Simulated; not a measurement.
# CsP3Zn4, PBE: a self-consistent calculation at fixed positions

Program: an electronic-structure code (development build), plane waves with its own PAW datasets. The cell is strained, with displaced atoms. It was generated, and needn't be a real material.

## Input

Lengths are in Å, energies in eV and positions fractional. Keys for the starting density, mixing and convergence are left out.

```yaml
crystal:
  lattice:
    - [4.206194, 0.074762, -0.100428]
    - [0.074762, 4.071149, 0.030841]
    - [-0.254003, 0.078004, 10.33321]
  atoms:
    - { symbol: Cs, position: [0.0147, 0.997687, 0.502723], spin: 0.125 }
    - { symbol: P, position: [0.511223, 0.486033, 0.277392], spin: 0.125 }
    - { symbol: P, position: [0.503827, 0.508564, 0.72247], spin: 0.125 }
    - { symbol: P, position: [0.997443, 0.008183, 0.004073], spin: 0.125 }
    - { symbol: Zn, position: [0.002198, 0.485751, 0.156377], spin: 0.125 }
    - { symbol: Zn, position: [0.498457, 0.990065, 0.154898], spin: 0.125 }
    - { symbol: Zn, position: [0.013988, 0.505785, 0.849224], spin: 0.125 }
    - { symbol: Zn, position: [0.512724, 0.997643, 0.847035], spin: 0.125 }
kpoints:
  mp_grid: { grid: [4, 5, 2], shift: [0.0, 0.5, 0.5] }
magnetization:
  spin_polarized: true
scf:
  occupations: { method: fermi_dirac, width: 0.0315 }
hamiltonian:
  pseudopotentials: { kind: paw }
  xc: pbe
basis:
  ecutwfc: 420
total_charge: -1.0
```

## Result

- Free energy: -21207.9288 eV per cell, -2650.9911 eV per atom (its zero depends on the PAW datasets)
- Energy extrapolated to zero smearing: -21207.9229 eV per cell
- Valence electrons: 73
- k-points at the start of the run: 20
- Spin: collinear, with every site's spin moment under 0.01 μB

Electrons near each atom are the smooth valence density's integral over a sphere (radii in Å: Cs 1.40, P 1.39, Zn 1.40). The spheres may overlap, only waves up to 11 Å⁻¹ are summed, and the values aren't ionic charges.

| Atom | Electrons |
|---|---|
| Cs 1 | 6.74 |
| P 2 | 4.62 |
| P 3 | 4.60 |
| P 4 | 4.66 |
| Zn 5 | 11.37 |
| Zn 6 | 11.39 |
| Zn 7 | 11.33 |
| Zn 8 | 11.36 |

Long-wave Fourier components of the smooth valence density, as its integral over the cell times exp(-iG·r), in electrons:

| h k l | d, Å | Re | Im |
|---|---|---|---|
| 0 0 1 | 10.323 | 21.3 | -0.29 |
| 0 0 2 | 5.162 | -12.1 | -0.04 |
| 1 0 0 | 4.200 | 1.69 | -0.42 |
| 0 1 0 | 4.069 | 1.70 | 0.05 |
| 1 0 -1 | 3.959 | -0.71 | 0.37 |
| 1 0 1 | 3.826 | -0.64 | 0.11 |
| 0 1 1 | 3.807 | -1.67 | 0.07 |
| 0 1 -1 | 3.764 | 0.34 | -0.16 |
| 0 0 3 | 3.441 | -34.0 | 1.25 |
| 1 0 -2 | 3.339 | 10.2 | -0.32 |
| 0 1 2 | 3.221 | 8.87 | -0.41 |
| 1 0 2 | 3.183 | 9.04 | -0.45 |
| 0 1 -2 | 3.170 | 9.61 | 0.33 |
| 1 1 0 | 2.978 | -25.1 | -0.06 |

This state isn't known to be the ground state.
